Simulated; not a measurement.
# As16, PBE: a self-consistent calculation at fixed positions

Program: an electronic-structure code (development build), plane waves with its own PAW datasets. The cell is disordered. It was generated, and needn't be a real material.

## Input

Lengths are in Å, energies in eV and positions fractional. Keys for the starting density, mixing and convergence are left out.

```yaml
crystal:
  lattice:
    - [6.882996, 0.376359, -0.35917]
    - [0.632371, 6.691356, 0.690134]
    - [-0.882047, -1.82539, 7.415315]
  atoms:
    - { symbol: As, position: [0.268978, 0.189674, 0.141189] }
    - { symbol: As, position: [0.106309, 0.310982, 0.491967] }
    - { symbol: As, position: [0.87732, 0.078848, 0.627062] }
    - { symbol: As, position: [0.616602, 0.44148, 0.623037] }
    - { symbol: As, position: [0.47614, 0.087178, 0.469841] }
    - { symbol: As, position: [0.396454, 0.277501, 0.83181] }
    - { symbol: As, position: [0.659777, 0.305932, 0.267514] }
    - { symbol: As, position: [0.870888, 0.194406, 0.984976] }
    - { symbol: As, position: [0.266004, 0.679617, 0.961934] }
    - { symbol: As, position: [0.593442, 0.941664, 0.044645] }
    - { symbol: As, position: [0.468167, 0.695285, 0.313529] }
    - { symbol: As, position: [0.954597, 0.975309, 0.277837] }
    - { symbol: As, position: [0.855363, 0.674888, 0.501146] }
    - { symbol: As, position: [0.847014, 0.617868, 0.91817] }
    - { symbol: As, position: [0.380086, 0.81145, 0.669564] }
    - { symbol: As, position: [0.09358, 0.570699, 0.23714] }
kpoints:
  mp_grid: { grid: [3, 3, 3], shift: [0.0, 0.5, 0.5] }
magnetization:
  spin_polarized: false
scf:
  occupations: { method: fermi_dirac }
  lower_state_search: "off"
hamiltonian:
  pseudopotentials: { kind: paw }
  xc: pbe
basis:
  ecutwfc: 420
```

## Result

- Free energy: -77691.2590 eV per cell, -4855.7037 eV per atom (its zero depends on the PAW datasets)
- Energy extrapolated to zero smearing: -77691.1204 eV per cell
- Valence electrons: 240
- k-points at the start of the run: 14
- Spin: not polarised

Electrons near each atom are the smooth valence density's integral over a sphere (radii in Å: As 1.40). The spheres may overlap, only waves up to 11 Å⁻¹ are summed, and the values aren't ionic charges.

| Atom | Electrons |
|---|---|
| As 1 | 13.84 |
| As 2 | 13.78 |
| As 3 | 13.81 |
| As 4 | 13.88 |
| As 5 | 13.87 |
| As 6 | 13.70 |
| As 7 | 13.86 |
| As 8 | 13.78 |
| As 9 | 13.73 |
| As 10 | 13.80 |
| As 11 | 13.84 |
| As 12 | 13.84 |
| As 13 | 13.80 |
| As 14 | 13.73 |
| As 15 | 13.72 |
| As 16 | 13.89 |

Long-wave Fourier components of the smooth valence density, as its integral over the cell times exp(-iG·r), in electrons:

| h k l | d, Å | Re | Im |
|---|---|---|---|
| 0 0 1 | 7.506 | -7.57 | -16.5 |
| 1 0 0 | 6.745 | -8.93 | 7.86 |
| 0 1 0 | 6.635 | 0.81 | -10.8 |
| 1 0 -1 | 5.471 | 6.40 | 2.41 |
| 0 1 -1 | 5.313 | 2.44 | 7.99 |
| 1 1 0 | 5.039 | -1.87 | 3.45 |
| 0 1 1 | 4.688 | 0.41 | -1.84 |
| 1 1 -1 | 4.674 | -10.3 | 6.00 |
| 1 0 1 | 4.660 | -3.20 | -19.4 |
| 1 -1 0 | 4.471 | -9.97 | 5.33 |
| 1 -1 -1 | 3.878 | -19.7 | 4.93 |
| 1 1 1 | 3.821 | 8.06 | 16.7 |
| 1 -1 1 | 3.805 | -5.22 | 11.4 |
| 0 0 2 | 3.753 | 14.7 | -4.83 |

This state isn't known to be the ground state.
